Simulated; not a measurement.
# Pt8Ti, PBE: a self-consistent calculation at fixed positions

Program: an electronic-structure code (development build), plane waves with its own PAW datasets. The cell matches entry 1522696 of the Crystallography Open Database, at 1.014 times its volume per atom.

## Input

Lengths are in Å, energies in eV and positions fractional. Keys for the starting density, mixing and convergence are left out.

```yaml
crystal:
  lattice:
    - [0.0, 0.0, 3.914452]
    - [4.174612, -4.174612, 1.957226]
    - [4.174612, 4.174612, -1.957226]
  atoms:
    - { symbol: Pt, position: [0.333, 0.0, 0.666] }
    - { symbol: Pt, position: [0.333, 0.334, 0.0] }
    - { symbol: Pt, position: [0.667, 0.0, 0.334] }
    - { symbol: Pt, position: [0.667, 0.666, 0.0] }
    - { symbol: Ti, position: [0.0, 0.0, 0.0] }
    - { symbol: Pt, position: [0.0, 0.327, 0.327] }
    - { symbol: Pt, position: [0.327, 0.673, 0.327] }
    - { symbol: Pt, position: [0.0, 0.673, 0.673] }
    - { symbol: Pt, position: [0.673, 0.327, 0.673] }
kpoints:
  mp_grid: { grid: [5, 3, 3], shift: [0.5, 0.0, 0.0] }
magnetization:
  spin_polarized: false
scf:
  occupations: { method: fermi_dirac, width: 0.1465 }
  lower_state_search: "off"
hamiltonian:
  pseudopotentials: { kind: paw }
  xc: pbe
basis:
  ecutwfc: 420
```

## Result

- Free energy: -102687.9208 eV per cell, -11409.7690 eV per atom (its zero depends on the PAW datasets)
- Energy extrapolated to zero smearing: -102687.6461 eV per cell
- Valence electrons: 156
- k-points at the start of the run: 16
- Spin: not polarised

Electrons near each atom are the smooth valence density's integral over a sphere (radii in Å: Pt 1.40, Ti 1.40). The spheres may overlap, only waves up to 11 Å⁻¹ are summed, and the values aren't ionic charges.

| Atom | Electrons |
|---|---|
| Pt 1 | 17.13 |
| Pt 2 | 17.13 |
| Pt 3 | 17.13 |
| Pt 4 | 17.13 |
| Ti 5 | 11.04 |
| Pt 6 | 17.07 |
| Pt 7 | 17.07 |
| Pt 8 | 17.07 |
| Pt 9 | 17.07 |

Long-wave Fourier components of the smooth valence density, as its integral over the cell times exp(-iG·r), in electrons:

| h k l | d, Å | Re | Im |
|---|---|---|---|
| 0 0 1 | 5.904 | -3.25 | 0.00 |
| 0 1 0 | 5.904 | -3.25 | 0.00 |
| 0 1 1 | 4.175 | -6.70 | 0.00 |
| 0 1 -1 | 4.175 | -6.70 | 0.00 |
| 1 0 0 | 3.544 | -3.26 | 0.00 |
| 1 0 -1 | 3.544 | -3.27 | 0.00 |
| 1 1 -1 | 3.544 | -3.26 | 0.00 |
| 1 1 0 | 3.544 | -3.27 | 0.00 |
| 0 0 2 | 2.952 | -6.35 | 0.00 |
| 0 2 0 | 2.952 | -6.35 | 0.00 |
| 1 0 1 | 2.702 | -3.75 | 0.00 |
| 1 0 -2 | 2.702 | -3.75 | 0.00 |
| 1 1 1 | 2.702 | -3.75 | 0.00 |
| 1 1 -2 | 2.702 | -3.75 | 0.00 |

This state isn't known to be the ground state.
